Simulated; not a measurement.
# In4Sr2As4, r2SCAN: a self-consistent calculation at fixed positions

Program: an electronic-structure code (development build), plane waves with its own PAW datasets. The cell is strained, with displaced atoms. It was generated, and needn't be a real material.

## Input

Lengths are in Å, energies in eV and positions fractional. Keys for the starting density, mixing and convergence are left out.

```yaml
crystal:
  lattice:
    - [2.029993, 3.630511, 0.015296]
    - [-2.009132, 3.618467, 0.056808]
    - [-0.178056, 0.178559, 17.631711]
  atoms:
    - { symbol: In, position: [0.3248, 0.339372, 0.169043] }
    - { symbol: In, position: [0.656997, 0.664932, 0.674255] }
    - { symbol: In, position: [0.346661, 0.311931, 0.327027] }
    - { symbol: In, position: [0.677215, 0.636704, 0.825825] }
    - { symbol: Sr, position: [0.01097, 0.993542, 0.001599] }
    - { symbol: Sr, position: [0.013421, 0.961861, 0.506114] }
    - { symbol: As, position: [0.352608, 0.334455, 0.601675] }
    - { symbol: As, position: [0.683805, 0.650054, 0.108079] }
    - { symbol: As, position: [0.31923, 0.340128, 0.893706] }
    - { symbol: As, position: [0.663119, 0.66167, 0.392636] }
kpoints:
  mp_grid: { grid: [5, 5, 1], shift: [0.5, 0.0, 0.0] }
magnetization:
  spin_polarized: false
scf:
  occupations: { method: fermi_dirac }
  lower_state_search: "off"
hamiltonian:
  pseudopotentials: { kind: paw }
  xc: r2scan
basis:
  ecutwfc: 500
```

## Result

- Free energy: -49022.8856 eV per cell, -4902.2886 eV per atom (its zero depends on the PAW datasets)
- Energy extrapolated to zero smearing: -49022.8847 eV per cell
- Valence electrons: 132
- k-points at the start of the run: 13
- Spin: not polarised

Electrons near each atom are the smooth valence density's integral over a sphere (radii in Å: In 1.40, Sr 1.40, As 1.40). The spheres may overlap, only waves up to 11 Å⁻¹ are summed, and the values aren't ionic charges.

| Atom | Electrons |
|---|---|
| In 1 | 11.58 |
| In 2 | 11.52 |
| In 3 | 11.53 |
| In 4 | 11.55 |
| Sr 5 | 8.12 |
| Sr 6 | 8.15 |
| As 7 | 14.32 |
| As 8 | 14.35 |
| As 9 | 14.29 |
| As 10 | 14.28 |

Long-wave Fourier components of the smooth valence density, as the integral over the cell of the density times exp(-iG·r), in electrons:

| h k l | d, Å | Re | Im |
|---|---|---|---|
| 0 0 1 | 17.626 | -0.02 | -0.05 |
| 0 0 2 | 8.813 | 4.20 | -0.96 |
| 0 0 3 | 5.875 | -1.25 | 0.11 |
| 0 0 4 | 4.407 | -44.6 | -2.70 |
| 1 1 0 | 3.624 | -26.8 | -0.24 |
| 1 1 1 | 3.564 | 0.92 | 0.71 |
| 1 0 0 | 3.537 | -28.3 | 0.03 |
| 1 1 -1 | 3.536 | -3.83 | -3.72 |
| 0 0 5 | 3.525 | -0.48 | 4.41 |
| 0 1 0 | 3.519 | -31.2 | -0.30 |
| 1 0 -1 | 3.473 | 5.52 | -0.25 |
| 0 1 1 | 3.469 | -4.23 | -2.46 |
| 1 0 1 | 3.462 | 1.48 | -0.54 |
| 0 1 -1 | 3.432 | 0.67 | -0.24 |

This state isn't known to be the ground state.
